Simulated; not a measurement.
# AuMnSb, PBE: a self-consistent calculation at fixed positions

Program: an electronic-structure code (development build), plane waves with its own PAW datasets. The cell is a known structure type with other elements put in, then strained and with its atoms displaced. It was generated, and needn't be a real material.

## Input

Lengths are in Å, energies in eV and positions fractional. Keys for the starting density, mixing and convergence are left out.

```yaml
crystal:
  lattice:
    - [-0.050374, 3.273858, 3.251524]
    - [3.176805, -0.009306, 3.210455]
    - [3.166639, 3.222624, 0.00086]
  atoms:
    - { symbol: Au, position: [0.197575, 0.306211, 0.29395] }
    - { symbol: Mn, position: [0.981729, 0.974116, 0.050053] }
    - { symbol: Sb, position: [0.560536, 0.431841, 0.542501] }
kpoints:
  mp_grid: { grid: [5, 5, 5], shift: [0.0, 0.0, 0.5] }
magnetization:
  spin_polarized: false
scf:
  occupations: { method: fermi_dirac }
  lower_state_search: "off"
hamiltonian:
  pseudopotentials: { kind: paw }
  xc: pbe
basis:
  ecutwfc: 420
```

## Result

- Free energy: -23529.5810 eV per cell, -7843.1937 eV per atom (its zero depends on the PAW datasets)
- Energy extrapolated to zero smearing: -23529.4229 eV per cell
- Valence electrons: 49
- k-points at the start of the run: 63
- Spin: not polarised

Electrons near each atom are the smooth valence density's integral over a sphere (radii in Å: Au 1.40, Mn 1.40, Sb 1.40). The spheres may overlap, only waves up to 11 Å⁻¹ are summed, and the values aren't ionic charges.

| Atom | Electrons |
|---|---|
| Au 1 | 18.06 |
| Mn 2 | 14.13 |
| Sb 3 | 13.14 |

Long-wave Fourier components of the smooth valence density, as its integral over the cell times exp(-iG·r), in electrons:

| h k l | d, Å | Re | Im |
|---|---|---|---|
| 1 0 0 | 3.781 | 6.44 | -7.84 |
| 0 1 0 | 3.717 | -2.66 | -15.2 |
| 1 1 1 | 3.702 | 5.56 | 14.9 |
| 0 0 1 | 3.702 | -2.63 | -14.0 |
| 1 0 1 | 3.252 | 5.69 | -8.50 |
| 1 1 0 | 3.230 | 7.34 | 3.74 |
| 0 1 1 | 3.196 | 9.86 | 7.13 |
| 2 1 1 | 2.307 | 22.9 | -2.90 |
| 1 -1 0 | 2.301 | 20.0 | 0.18 |
| 1 0 -1 | 2.286 | 21.6 | 7.73 |
| 0 1 -1 | 2.277 | 21.3 | 7.59 |
| 1 1 2 | 2.259 | 21.0 | -10.7 |
| 1 2 1 | 2.258 | 21.7 | -2.69 |
| 2 0 1 | 1.976 | 1.83 | 10.6 |

This state isn't known to be the ground state.
